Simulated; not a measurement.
# Sn4Eu2Ir2, a composed functional: a self-consistent calculation at fixed positions

Program: an electronic-structure code (development build), plane waves with its own PAW datasets. The cell is a known structure type with other elements put in, at an estimated volume. It was generated, and needn't be a real material.

## Input

Lengths are in Å, energies in eV and positions fractional. Keys for the starting density, mixing and convergence are left out.

```yaml
crystal:
  lattice:
    - [4.625675, 0.0, 0.0]
    - [2.312838, -9.894087, 0.0]
    - [0.0, 0.0, -4.575066]
  atoms:
    - { symbol: Sn, position: [0.042, 0.916, 0.75] }
    - { symbol: Sn, position: [0.958, 0.084, 0.25] }
    - { symbol: Eu, position: [0.391, 0.218, 0.75] }
    - { symbol: Eu, position: [0.609, 0.782, 0.25] }
    - { symbol: Sn, position: [0.751, 0.498, 0.75] }
    - { symbol: Sn, position: [0.249, 0.502, 0.25] }
    - { symbol: Ir, position: [0.174, 0.652, 0.75] }
    - { symbol: Ir, position: [0.826, 0.348, 0.25] }
kpoints:
  mp_grid: { grid: [4, 2, 4], shift: [0.5, 0.0, 0.0] }
magnetization:
  spin_polarized: false
scf:
  occupations: { method: fermi_dirac }
  lower_state_search: "off"
hamiltonian:
  pseudopotentials: { kind: paw }
  xc: { exchange: rpw86, correlation: lda }
basis:
  ecutwfc: 420
```

## Result

- Free energy: -66520.6119 eV per cell, -8315.0765 eV per atom (its zero depends on the PAW datasets)
- Energy extrapolated to zero smearing: -66520.2281 eV per cell
- Valence electrons: 124
- k-points at the start of the run: 12
- Spin: not polarised

Electrons near each atom are the smooth valence density's integral over a sphere (radii in Å: Sn 1.40, Eu 1.40, Ir 1.40). The spheres may overlap, only waves up to 11 Å⁻¹ are summed, and the values aren't ionic charges.

| Atom | Electrons |
|---|---|
| Sn 1 | 12.44 |
| Sn 2 | 12.44 |
| Eu 3 | 14.70 |
| Eu 4 | 14.70 |
| Sn 5 | 12.41 |
| Sn 6 | 12.41 |
| Ir 7 | 16.02 |
| Ir 8 | 16.02 |

Long-wave Fourier components of the smooth valence density, as its integral over the cell times exp(-iG·r), in electrons:

| h k l | d, Å | Re | Im |
|---|---|---|---|
| 0 1 0 | 9.894 | -15.9 | 0.00 |
| 0 2 0 | 4.947 | -0.42 | 0.00 |
| 1 0 0 | 4.504 | 13.5 | 0.00 |
| 1 1 0 | 4.504 | 13.5 | 0.00 |
| 0 1 1 | 4.153 | -7.39 | 0.00 |
| 0 1 -1 | 4.153 | 7.39 | 0.00 |
| 1 2 0 | 3.787 | -0.05 | 0.00 |
| 1 -1 0 | 3.787 | -0.03 | 0.00 |
| 0 2 1 | 3.359 | 13.1 | 0.00 |
| 0 2 -1 | 3.359 | -13.1 | 0.00 |
| 0 3 0 | 3.298 | -8.50 | 0.00 |
| 1 0 1 | 3.210 | 19.0 | 0.00 |
| 1 0 -1 | 3.210 | -19.0 | 0.00 |
| 1 1 1 | 3.210 | -19.0 | 0.00 |

A later search on this cell and these settings reached a state 22 meV per atom lower, so the state above isn't the ground state.
